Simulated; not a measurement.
# Si3F12, PBE: a self-consistent calculation at fixed positions

Program: an electronic-structure code (development build), plane waves with its own PAW datasets. The cell is a slab in vacuum. It was generated, and needn't be a real material.

## Input

Lengths are in Å, energies in eV and positions fractional. Keys for the starting density, mixing and convergence are left out.

```yaml
crystal:
  lattice:
    - [4.483522, 0.0, 0.0]
    - [-1.234433, 4.397714, 0.0]
    - [0.0, 0.0, 26.06047176]
  atoms:
    - { symbol: Si, position: [0.929947, 0.911657, 0.30771644] }
    - { symbol: Si, position: [0.482689, 0.442239, 0.45329326] }
    - { symbol: Si, position: [0.039577, 0.967258, 0.59968654] }
    - { symbol: F, position: [0.111075, 0.087335, 0.35647172] }
    - { symbol: F, position: [0.674674, 0.60821, 0.50564034] }
    - { symbol: F, position: [0.240175, 0.140249, 0.6488093] }
    - { symbol: F, position: [0.925637, 0.576556, 0.31021099] }
    - { symbol: F, position: [0.48192, 0.075211, 0.45108173] }
    - { symbol: F, position: [0.066577, 0.636317, 0.59691119] }
    - { symbol: F, position: [0.57477, 0.920161, 0.30734303] }
    - { symbol: F, position: [0.155631, 0.437517, 0.45299098] }
    - { symbol: F, position: [0.710482, 0.970119, 0.60047632] }
    - { symbol: F, position: [0.653882, 0.608246, 0.40164631] }
    - { symbol: F, position: [0.198794, 0.131557, 0.55022519] }
    - { symbol: F, position: [0.76779, 0.647364, 0.69265697] }
kpoints:
  mp_grid: { grid: [4, 4, 1], shift: [0.5, 0.5, 0.0] }
magnetization:
  spin_polarized: false
scf:
  occupations: { method: fermi_dirac }
hamiltonian:
  pseudopotentials: { kind: paw }
  xc: pbe
basis:
  ecutwfc: 420
```

## Result

- Free energy: -11613.1346 eV per cell, -774.2090 eV per atom (its zero depends on the PAW datasets)
- Energy extrapolated to zero smearing: -11612.9660 eV per cell
- Valence electrons: 96
- k-points at the start of the run: 8
- Spin: not polarised

Electrons near each atom are the smooth valence density's integral over a sphere (radii in Å: Si 1.40, F 0.96). The spheres may overlap, only waves up to 11 Å⁻¹ are summed, and the values aren't ionic charges.

| Atom | Electrons |
|---|---|
| Si 1 | 6.94 |
| Si 2 | 7.80 |
| Si 3 | 8.99 |
| F 4 | 6.76 |
| F 5 | 6.72 |
| F 6 | 6.74 |
| F 7 | 6.82 |
| F 8 | 6.75 |
| F 9 | 6.82 |
| F 10 | 6.77 |
| F 11 | 6.88 |
| F 12 | 6.87 |
| F 13 | 6.77 |
| F 14 | 6.82 |
| F 15 | 6.32 |

Long-wave Fourier components of the smooth valence density, as its integral over the cell times exp(-iG·r), in electrons:

| h k l | d, Å | Re | Im |
|---|---|---|---|
| 0 0 1 | 26.061 | -68.2 | -6.33 |
| 0 0 2 | 13.030 | 13.0 | 2.53 |
| 0 0 3 | 8.687 | 19.2 | 6.30 |
| 0 0 4 | 6.515 | -12.5 | -6.65 |
| 0 0 5 | 5.212 | -5.12 | -4.75 |
| 0 1 0 | 4.398 | 3.61 | 7.33 |
| 0 0 6 | 4.343 | 4.47 | 16.5 |
| 0 1 1 | 4.336 | 0.06 | -0.74 |
| 0 1 -1 | 4.336 | -2.57 | -2.41 |
| 1 0 0 | 4.317 | 4.46 | 3.98 |
| 1 0 1 | 4.259 | 2.26 | 3.99 |
| 1 0 -1 | 4.259 | -3.89 | -2.00 |
| 0 1 2 | 4.167 | -4.07 | -14.2 |
| 0 1 -2 | 4.167 | -4.59 | -1.16 |

This state isn't known to be the ground state.
